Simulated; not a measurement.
# Pd2ZnSnS4, PBE: a self-consistent calculation at fixed positions

Program: an electronic-structure code (development build), plane waves with its own PAW datasets. The cell is a known structure type with other elements put in, at an estimated volume. It was generated, and needn't be a real material.

## Input

Lengths are in Å, energies in eV and positions fractional. Keys for the starting density, mixing and convergence are left out.

```yaml
crystal:
  lattice:
    - [0.0, 5.449338, 0.0]
    - [5.449338, 0.0, 0.0]
    - [2.724669, 2.724669, -5.439912]
  atoms:
    - { symbol: Pd, position: [0.0, 0.0, 0.0] }
    - { symbol: Pd, position: [0.75, 0.25, 0.5] }
    - { symbol: Zn, position: [0.25, 0.75, 0.5] }
    - { symbol: Sn, position: [0.5, 0.5, 0.0] }
    - { symbol: S, position: [0.37161, 0.88441, 0.74358] }
    - { symbol: S, position: [0.11559, 0.11519, 0.25642] }
    - { symbol: S, position: [0.88481, 0.37201, 0.74358] }
    - { symbol: S, position: [0.62799, 0.62839, 0.25642] }
kpoints:
  mp_grid: { grid: [4, 4, 4], shift: [0.0, 0.0, 0.5] }
magnetization:
  spin_polarized: false
scf:
  occupations: { method: fermi_dirac }
  lower_state_search: "off"
hamiltonian:
  pseudopotentials: { kind: paw }
  xc: pbe
basis:
  ecutwfc: 420
```

## Result

- Free energy: -26899.3636 eV per cell, -3362.4205 eV per atom (its zero depends on the PAW datasets)
- Energy extrapolated to zero smearing: -26899.2709 eV per cell
- Valence electrons: 86
- k-points at the start of the run: 12
- Spin: not polarised

Electrons near each atom are the smooth valence density's integral over a sphere (radii in Å: Pd 1.40, Zn 1.40, Sn 1.40, S 1.32). The spheres may overlap, only waves up to 11 Å⁻¹ are summed, and the values aren't ionic charges.

| Atom | Electrons |
|---|---|
| Pd 1 | 17.50 |
| Pd 2 | 17.53 |
| Zn 3 | 11.47 |
| Sn 4 | 12.40 |
| S 5 | 5.53 |
| S 6 | 5.53 |
| S 7 | 5.53 |
| S 8 | 5.53 |

Long-wave Fourier components of the smooth valence density, as its integral over the cell times exp(-iG·r), in electrons:

| h k l | d, Å | Re | Im |
|---|---|---|---|
| 0 0 1 | 5.440 | 0.16 | 0.00 |
| 0 1 0 | 4.872 | 4.65 | -4.85 |
| 0 1 1 | 4.872 | 4.65 | 4.85 |
| 1 0 0 | 4.872 | 4.65 | 4.85 |
| 1 0 1 | 4.872 | 4.65 | -4.85 |
| 1 1 1 | 3.853 | 0.22 | 0.00 |
| 1 -1 0 | 3.853 | 0.22 | 0.00 |
| 1 1 0 | 3.144 | 41.1 | -11.2 |
| 1 1 2 | 3.144 | 41.1 | 11.2 |
| 1 -1 1 | 3.144 | 41.1 | -11.2 |
| 1 -1 -1 | 3.144 | 41.1 | 11.2 |
| 0 1 2 | 3.019 | 3.31 | -3.29 |
| 0 1 -1 | 3.019 | 3.31 | 3.29 |
| 1 0 2 | 3.019 | 3.31 | 3.29 |

This state isn't known to be the ground state.
